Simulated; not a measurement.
# Tl3Er3Pd3, PBE: a self-consistent calculation at fixed positions

Program: an electronic-structure code (development build), plane waves with its own PAW datasets. The cell is strained, with displaced atoms. It was generated, and needn't be a real material.

## Input

Lengths are in Å, energies in eV and positions fractional. Keys for the starting density, mixing and convergence are left out.

```yaml
crystal:
  lattice:
    - [7.590832, 0.005748, 0.00371]
    - [-3.790438, 6.56519, -0.015904]
    - [0.001778, -0.007777, 3.636325]
  atoms:
    - { symbol: Tl, position: [0.221536, 0.973743, 0.024525] }
    - { symbol: Tl, position: [0.726531, 0.759929, 0.008918] }
    - { symbol: Tl, position: [0.007522, 0.257829, 0.946924] }
    - { symbol: Er, position: [0.57903, 0.980459, 0.500266] }
    - { symbol: Er, position: [0.397342, 0.416989, 0.488009] }
    - { symbol: Er, position: [0.994168, 0.571952, 0.468246] }
    - { symbol: Pd, position: [0.342152, 0.674057, 0.022728] }
    - { symbol: Pd, position: [0.643216, 0.314624, 0.015283] }
    - { symbol: Pd, position: [0.008716, 0.965159, 0.51121] }
kpoints:
  mp_grid: { grid: [3, 3, 5], shift: [0.0, 0.0, 0.0] }
magnetization:
  spin_polarized: false
scf:
  occupations: { method: fermi_dirac }
  lower_state_search: "off"
hamiltonian:
  pseudopotentials: { kind: paw }
  xc: pbe
basis:
  ecutwfc: 420
```

## Result

- Free energy: -91512.1969 eV per cell, -10168.0219 eV per atom (its zero depends on the PAW datasets)
- Energy extrapolated to zero smearing: -91511.3720 eV per cell
- Valence electrons: 159
- k-points at the start of the run: 23
- Spin: not polarised

Electrons near each atom are the smooth valence density's integral over a sphere (radii in Å: Tl 1.40, Er 1.40, Pd 1.40). The spheres may overlap, only waves up to 11 Å⁻¹ are summed, and the values aren't ionic charges.

| Atom | Electrons |
|---|---|
| Tl 1 | 11.72 |
| Tl 2 | 11.60 |
| Tl 3 | 11.51 |
| Er 4 | 20.14 |
| Er 5 | 20.11 |
| Er 6 | 20.11 |
| Pd 7 | 17.54 |
| Pd 8 | 17.33 |
| Pd 9 | 17.79 |

Long-wave Fourier components of the smooth valence density, as its integral over the cell times exp(-iG·r), in electrons:

| h k l | d, Å | Re | Im |
|---|---|---|---|
| 1 0 0 | 6.577 | -4.73 | -3.98 |
| 1 -1 0 | 6.568 | -2.95 | 2.38 |
| 0 1 0 | 6.568 | -2.15 | 6.08 |
| 2 -1 0 | 3.795 | 9.87 | -22.7 |
| 1 1 0 | 3.795 | 9.56 | 15.1 |
| 1 -2 0 | 3.790 | 13.9 | 6.72 |
| 0 0 1 | 3.636 | -10.9 | -5.70 |
| 2 0 0 | 3.288 | 25.8 | -4.70 |
| 2 -2 0 | 3.284 | 17.6 | -1.97 |
| 0 2 0 | 3.284 | 19.8 | 13.3 |
| 0 1 -1 | 3.187 | -7.68 | -6.91 |
| 1 -1 1 | 3.185 | -9.84 | 4.00 |
| 1 0 -1 | 3.184 | -7.09 | -1.51 |
| 1 0 1 | 3.180 | -10.4 | 3.91 |

This state isn't known to be the ground state.
